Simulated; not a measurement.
# SrCdI3S2O2, a composed functional: a self-consistent calculation at fixed positions

Program: an electronic-structure code (development build), plane waves with its own PAW datasets. The cell is a crystal's, with a point defect. It was generated, and needn't be a real material.

## Input

Lengths are in Å, energies in eV and positions fractional. Keys for the starting density, mixing and convergence are left out.

```yaml
crystal:
  lattice:
    - [0.0117, 4.568069, 0.029099]
    - [4.716825, 0.0117, -0.072844]
    - [2.533528, 2.222268, -10.675535]
  atoms:
    - { symbol: Sr, position: [0.587899, 0.597429, 0.823396] }
    - { symbol: Cd, position: [0.398305, 0.422522, 0.175059] }
    - { symbol: I, position: [0.033014, 0.984799, 0.002397] }
    - { symbol: S, position: [0.146369, 0.184962, 0.649854] }
    - { symbol: S, position: [0.843626, 0.82943, 0.327226] }
    - { symbol: I, position: [0.245899, 0.739303, 0.499923] }
    - { symbol: I, position: [0.747136, 0.245768, 0.502279] }
    - { symbol: O, position: [0.976022, 0.480771, 0.994498] }
    - { symbol: O, position: [0.498829, 0.989327, 0.990124] }
kpoints:
  mp_grid: { grid: [4, 4, 2], shift: [0.0, 0.0, 0.5] }
magnetization:
  spin_polarized: false
scf:
  occupations: { method: gaussian, width: 0.0145 }
  lower_state_search: "off"
hamiltonian:
  pseudopotentials: { kind: paw }
  xc: { exchange: r2scan, correlation: pbe }
basis:
  ecutwfc: 500
```

## Result

- Free energy: -37346.8063 eV per cell, -4149.6451 eV per atom (its zero depends on the PAW datasets)
- Energy extrapolated to zero smearing: -37346.8059 eV per cell
- Valence electrons: 105
- k-points at the start of the run: 16
- Spin: not polarised

Electrons near each atom are the smooth valence density's integral over a sphere (radii in Å: Sr 1.40, Cd 1.40, I 1.40, S 1.32, O 0.95). The spheres may overlap, only waves up to 11 Å⁻¹ are summed, and the values aren't ionic charges.

| Atom | Electrons |
|---|---|
| Sr 1 | 7.86 |
| Cd 2 | 18.32 |
| I 3 | 14.95 |
| S 4 | 5.23 |
| S 5 | 5.05 |
| I 6 | 15.00 |
| I 7 | 14.99 |
| O 8 | 5.49 |
| O 9 | 5.56 |

Long-wave Fourier components of the smooth valence density, as its integral over the cell times exp(-iG·r), in electrons:

| h k l | d, Å | Re | Im |
|---|---|---|---|
| 0 0 1 | 10.649 | 2.40 | -8.89 |
| 0 0 2 | 5.325 | 34.4 | -8.46 |
| 0 1 1 | 4.634 | -0.85 | 7.36 |
| 0 1 0 | 4.573 | -3.57 | -3.08 |
| 1 0 0 | 4.478 | -0.89 | -7.99 |
| 1 0 1 | 4.455 | -4.54 | 1.98 |
| 0 1 2 | 3.986 | 6.15 | 9.55 |
| 0 1 -1 | 3.872 | 6.00 | -7.90 |
| 1 0 -1 | 3.864 | 7.64 | -10.5 |
| 1 0 2 | 3.819 | 5.16 | 6.01 |
| 0 0 3 | 3.550 | -15.4 | 4.39 |
| 1 1 1 | 3.289 | 5.11 | -4.32 |
| 1 -1 0 | 3.272 | 4.11 | 0.41 |
| 0 1 3 | 3.211 | 31.9 | 3.63 |

This state isn't known to be the ground state.
